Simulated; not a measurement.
# Cu2Ga2Se4, PBE: a self-consistent calculation at fixed positions

Program: an electronic-structure code (development build), plane waves with its own PAW datasets. The cell is a known structure type with other elements put in, then strained and with its atoms displaced. It was generated, and needn't be a real material.

## Input

Lengths are in Å, energies in eV and positions fractional. Keys for the starting density, mixing and convergence are left out.

```yaml
crystal:
  lattice:
    - [0.077104, 5.6335, 0.06588]
    - [5.762181, 0.077104, 0.003515]
    - [2.916118, 2.789256, -5.595828]
  atoms:
    - { symbol: Cu, position: [0.988036, 0.025175, 0.974177] }
    - { symbol: Cu, position: [0.733545, 0.235413, 0.498155] }
    - { symbol: Ga, position: [0.462681, 0.481369, 0.003593] }
    - { symbol: Ga, position: [0.251147, 0.762928, 0.479222] }
    - { symbol: Se, position: [0.366938, 0.427584, 0.73126] }
    - { symbol: Se, position: [0.616478, 0.166187, 0.233459] }
    - { symbol: Se, position: [0.882684, 0.839649, 0.753017] }
    - { symbol: Se, position: [0.137271, 0.61682, 0.249622] }
kpoints:
  mp_grid: { grid: [4, 4, 3], shift: [0.0, 0.0, 0.0] }
magnetization:
  spin_polarized: false
scf:
  occupations: { method: fermi_dirac }
  lower_state_search: "off"
hamiltonian:
  pseudopotentials: { kind: paw }
  xc: pbe
basis:
  ecutwfc: 420
```

## Result

- Free energy: -42695.3191 eV per cell, -5336.9149 eV per atom (its zero depends on the PAW datasets)
- Energy extrapolated to zero smearing: -42695.3135 eV per cell
- Valence electrons: 128
- k-points at the start of the run: 26
- Spin: not polarised

Electrons near each atom are the smooth valence density's integral over a sphere (radii in Å: Cu 1.40, Ga 1.40, Se 1.40). The spheres may overlap, only waves up to 11 Å⁻¹ are summed, and the values aren't ionic charges.

| Atom | Electrons |
|---|---|
| Cu 1 | 18.32 |
| Cu 2 | 18.37 |
| Ga 3 | 12.33 |
| Ga 4 | 12.23 |
| Se 5 | 15.25 |
| Se 6 | 15.20 |
| Se 7 | 15.12 |
| Se 8 | 15.13 |

Long-wave Fourier components of the smooth valence density, as its integral over the cell times exp(-iG·r), in electrons:

| h k l | d, Å | Re | Im |
|---|---|---|---|
| 0 0 1 | 5.629 | -0.03 | 0.89 |
| 0 1 0 | 5.130 | 0.05 | -7.06 |
| 0 1 1 | 5.127 | -1.11 | 3.15 |
| 1 0 0 | 5.084 | 4.15 | 2.46 |
| 1 0 1 | 4.990 | 6.22 | 0.26 |
| 1 1 1 | 4.082 | 0.02 | -0.65 |
| 1 -1 0 | 3.973 | -1.12 | 3.05 |
| 1 1 0 | 3.333 | 52.4 | 49.7 |
| 1 1 2 | 3.278 | 48.6 | -34.5 |
| 1 -1 -1 | 3.271 | 49.9 | -42.9 |
| 1 -1 1 | 3.222 | 41.9 | 51.5 |
| 1 0 -1 | 3.157 | 9.09 | -9.32 |
| 0 1 -1 | 3.146 | 10.4 | 0.93 |
| 0 1 2 | 3.143 | 8.76 | -5.21 |

This state isn't known to be the ground state.
